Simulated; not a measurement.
# Li2Sc2O4, r2SCAN: a self-consistent calculation at fixed positions

Program: an electronic-structure code (development build), plane waves with its own PAW datasets. The cell is a known structure type with other elements put in, at an estimated volume. It was generated, and needn't be a real material.

## Input

Lengths are in Å, energies in eV and positions fractional. Keys for the starting density, mixing and convergence are left out.

```yaml
crystal:
  lattice:
    - [0.0, 4.293548, 0.0]
    - [4.293548, 0.0, 0.0]
    - [2.146774, 2.146774, -4.954093]
  atoms:
    - { symbol: Li, position: [0.5, 0.5, 0.0] }
    - { symbol: Li, position: [0.25, 0.75, 0.5] }
    - { symbol: Sc, position: [0.0, 0.0, 0.0] }
    - { symbol: Sc, position: [0.75, 0.25, 0.5] }
    - { symbol: O, position: [0.2234, 0.2234, 0.5532] }
    - { symbol: O, position: [0.9734, 0.4734, 0.0532] }
    - { symbol: O, position: [0.5266, 0.0266, 0.9468] }
    - { symbol: O, position: [0.7766, 0.7766, 0.4468] }
kpoints:
  mp_grid: { grid: [5, 5, 4], shift: [0.5, 0.5, 0.0] }
magnetization:
  spin_polarized: false
scf:
  occupations: { method: gaussian, width: 0.034 }
  lower_state_search: "off"
hamiltonian:
  pseudopotentials: { kind: paw }
  xc: r2scan
basis:
  ecutwfc: 500
```

## Result

- Free energy: -6980.9570 eV per cell, -872.6196 eV per atom (its zero depends on the PAW datasets)
- Energy extrapolated to zero smearing: -6980.9570 eV per cell
- Valence electrons: 52
- k-points at the start of the run: 33
- Spin: not polarised

Electrons near each atom are the smooth valence density's integral over a sphere (radii in Å: Li 1.40, Sc 1.40, O 0.95). The spheres may overlap, only waves up to 11 Å⁻¹ are summed, and the values aren't ionic charges.

| Atom | Electrons |
|---|---|
| Li 1 | 2.94 |
| Li 2 | 2.94 |
| Sc 3 | 9.76 |
| Sc 4 | 9.76 |
| O 5 | 5.72 |
| O 6 | 5.72 |
| O 7 | 5.72 |
| O 8 | 5.72 |

Long-wave Fourier components of the smooth valence density, as its integral over the cell times exp(-iG·r), in electrons:

| h k l | d, Å | Re | Im |
|---|---|---|---|
| 0 1 0 | 3.940 | 7.18 | -7.18 |
| 0 1 1 | 3.940 | 7.18 | 7.18 |
| 1 0 0 | 3.940 | 7.18 | 7.18 |
| 1 0 1 | 3.940 | 7.18 | -7.18 |
| 0 1 2 | 2.618 | -0.19 | 0.19 |
| 0 1 -1 | 2.618 | -0.19 | -0.19 |
| 1 0 2 | 2.618 | -0.19 | -0.19 |
| 1 0 -1 | 2.618 | -0.19 | 0.19 |
| 1 1 0 | 2.589 | -1.05 | 0.00 |
| 1 1 2 | 2.589 | -1.05 | 0.00 |
| 1 -1 1 | 2.589 | -1.05 | 0.00 |
| 1 -1 -1 | 2.589 | -1.05 | 0.00 |
| 0 0 2 | 2.477 | 26.3 | 0.00 |
| 0 2 1 | 2.147 | 25.4 | 0.00 |

This state isn't known to be the ground state.
